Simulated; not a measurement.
# Cu2S8Sc4, a composed functional: a self-consistent calculation at fixed positions

Program: an electronic-structure code (development build), plane waves with its own PAW datasets. The cell is a known structure type with other elements put in, at an estimated volume. It was generated, and needn't be a real material.

## Input

Lengths are in Å, energies in eV and positions fractional. Keys for the starting density, mixing and convergence are left out.

```yaml
crystal:
  lattice:
    - [0.0, 5.2602906, 5.2602906]
    - [5.2602906, 0.0, 5.2602906]
    - [5.2602906, 5.2602906, 0.0]
  atoms:
    - { symbol: Cu, position: [0.0, 0.0, 0.0] }
    - { symbol: Cu, position: [0.25, 0.25, 0.25] }
    - { symbol: S, position: [0.383, 0.383, 0.383] }
    - { symbol: S, position: [0.399, 0.867, 0.867] }
    - { symbol: S, position: [0.383, 0.383, 0.851] }
    - { symbol: S, position: [0.867, 0.399, 0.867] }
    - { symbol: S, position: [0.851, 0.383, 0.383] }
    - { symbol: S, position: [0.867, 0.867, 0.867] }
    - { symbol: S, position: [0.383, 0.851, 0.383] }
    - { symbol: S, position: [0.867, 0.867, 0.399] }
    - { symbol: Sc, position: [0.625, 0.625, 0.625] }
    - { symbol: Sc, position: [0.125, 0.625, 0.625] }
    - { symbol: Sc, position: [0.625, 0.625, 0.125] }
    - { symbol: Sc, position: [0.625, 0.125, 0.625] }
kpoints:
  mp_grid: { grid: [3, 3, 3], shift: [0.0, 0.0, 0.0] }
magnetization:
  spin_polarized: false
scf:
  occupations: { method: fermi_dirac }
  lower_state_search: "off"
hamiltonian:
  pseudopotentials: { kind: paw }
  xc: { exchange: r2scan, correlation: pbe }
basis:
  ecutwfc: 500
```

## Result

- Free energy: -29093.2061 eV per cell, -2078.0862 eV per atom (its zero depends on the PAW datasets)
- Energy extrapolated to zero smearing: -29093.0950 eV per cell
- Valence electrons: 130
- k-points at the start of the run: 4
- Spin: not polarised

Electrons near each atom are the smooth valence density's integral over a sphere (radii in Å: Cu 1.40, S 1.32, Sc 1.40). The spheres may overlap, only waves up to 11 Å⁻¹ are summed, and the values aren't ionic charges.

| Atom | Electrons |
|---|---|
| Cu 1 | 18.26 |
| Cu 2 | 18.26 |
| S 3 | 5.44 |
| S 4 | 5.44 |
| S 5 | 5.44 |
| S 6 | 5.44 |
| S 7 | 5.44 |
| S 8 | 5.44 |
| S 9 | 5.44 |
| S 10 | 5.44 |
| Sc 11 | 9.56 |
| Sc 12 | 9.56 |
| Sc 13 | 9.56 |
| Sc 14 | 9.56 |

Long-wave Fourier components of the smooth valence density, as its integral over the cell times exp(-iG·r), in electrons:

| h k l | d, Å | Re | Im |
|---|---|---|---|
| 0 0 1 | 6.074 | 2.43 | -2.43 |
| 0 1 0 | 6.074 | 2.43 | -2.43 |
| 1 0 0 | 6.074 | 2.43 | -2.43 |
| 1 1 1 | 6.074 | 2.43 | 2.43 |
| 0 1 -1 | 3.720 | 31.7 | 0.00 |
| 1 0 -1 | 3.720 | 31.7 | 0.00 |
| 1 1 2 | 3.720 | 31.7 | 0.00 |
| 1 2 1 | 3.720 | 31.7 | 0.00 |
| 1 -1 0 | 3.720 | 31.7 | 0.00 |
| 2 1 1 | 3.720 | 31.7 | 0.00 |
| 1 1 -1 | 3.172 | 23.6 | -23.6 |
| 1 2 0 | 3.172 | 23.6 | 23.6 |
| 1 2 2 | 3.172 | 23.6 | -23.6 |
| 2 1 0 | 3.172 | 23.6 | 23.6 |

This state isn't known to be the ground state.
